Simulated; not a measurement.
# Ni3Al3Tb3, PBE: a self-consistent calculation at fixed positions

Program: an electronic-structure code (development build), plane waves with its own PAW datasets. The cell is strained, with displaced atoms. It was generated, and needn't be a real material.

## Input

Lengths are in Å, energies in eV and positions fractional. Keys for the starting density, mixing and convergence are left out.

```yaml
crystal:
  lattice:
    - [7.031433, 0.022396, -0.010671]
    - [-3.496321, 6.090622, -0.000608]
    - [-0.006148, -0.003954, 4.058738]
  atoms:
    - { symbol: Ni, position: [0.998347, 0.996909, 0.477705] }
    - { symbol: Al, position: [0.247075, 6.1e-05, 0.014059] }
    - { symbol: Al, position: [0.720789, 0.746629, 0.959617] }
    - { symbol: Al, position: [0.014359, 0.284969, 0.012766] }
    - { symbol: Ni, position: [0.340614, 0.701633, 0.011323] }
    - { symbol: Ni, position: [0.686251, 0.325335, 0.956515] }
    - { symbol: Tb, position: [0.548815, 0.986908, 0.50852] }
    - { symbol: Tb, position: [0.459268, 0.453296, 0.468654] }
    - { symbol: Tb, position: [0.992854, 0.541149, 0.51716] }
kpoints:
  mp_grid: { grid: [3, 3, 5], shift: [0.0, 0.0, 0.5] }
magnetization:
  spin_polarized: false
scf:
  occupations: { method: fermi_dirac }
  lower_state_search: "off"
hamiltonian:
  pseudopotentials: { kind: paw }
  xc: pbe
basis:
  ecutwfc: 420
```

## Result

- Free energy: -48951.0199 eV per cell, -5439.0022 eV per atom (its zero depends on the PAW datasets)
- Energy extrapolated to zero smearing: -48949.8209 eV per cell
- Valence electrons: 120
- k-points at the start of the run: 23
- Spin: not polarised

Electrons near each atom are the smooth valence density's integral over a sphere (radii in Å: Ni 1.38, Al 1.40, Tb 1.40). The spheres may overlap, only waves up to 11 Å⁻¹ are summed, and the values aren't ionic charges.

| Atom | Electrons |
|---|---|
| Ni 1 | 17.42 |
| Al 2 | 2.06 |
| Al 3 | 2.08 |
| Al 4 | 2.13 |
| Ni 5 | 17.74 |
| Ni 6 | 17.66 |
| Tb 7 | 16.99 |
| Tb 8 | 16.94 |
| Tb 9 | 17.01 |

Long-wave Fourier components of the smooth valence density, as its integral over the cell times exp(-iG·r), in electrons:

| h k l | d, Å | Re | Im |
|---|---|---|---|
| 1 0 0 | 6.109 | -12.3 | 2.82 |
| 0 1 0 | 6.102 | -9.61 | 2.26 |
| 1 -1 0 | 6.076 | -17.5 | 0.88 |
| 0 0 1 | 4.059 | -23.3 | 0.53 |
| 1 1 0 | 3.531 | 27.8 | 5.94 |
| 2 -1 0 | 3.516 | 26.8 | -16.2 |
| 1 -2 0 | 3.511 | 28.7 | 16.8 |
| 1 0 -1 | 3.386 | -9.65 | -0.84 |
| 0 1 -1 | 3.382 | -16.0 | 2.25 |
| 1 -1 -1 | 3.377 | -24.2 | 8.12 |
| 0 1 1 | 3.376 | -9.77 | -1.41 |
| 1 0 1 | 3.375 | -20.9 | -0.81 |
| 1 -1 1 | 3.372 | -16.7 | -8.01 |
| 2 0 0 | 3.055 | 29.7 | 2.62 |

This state isn't known to be the ground state.
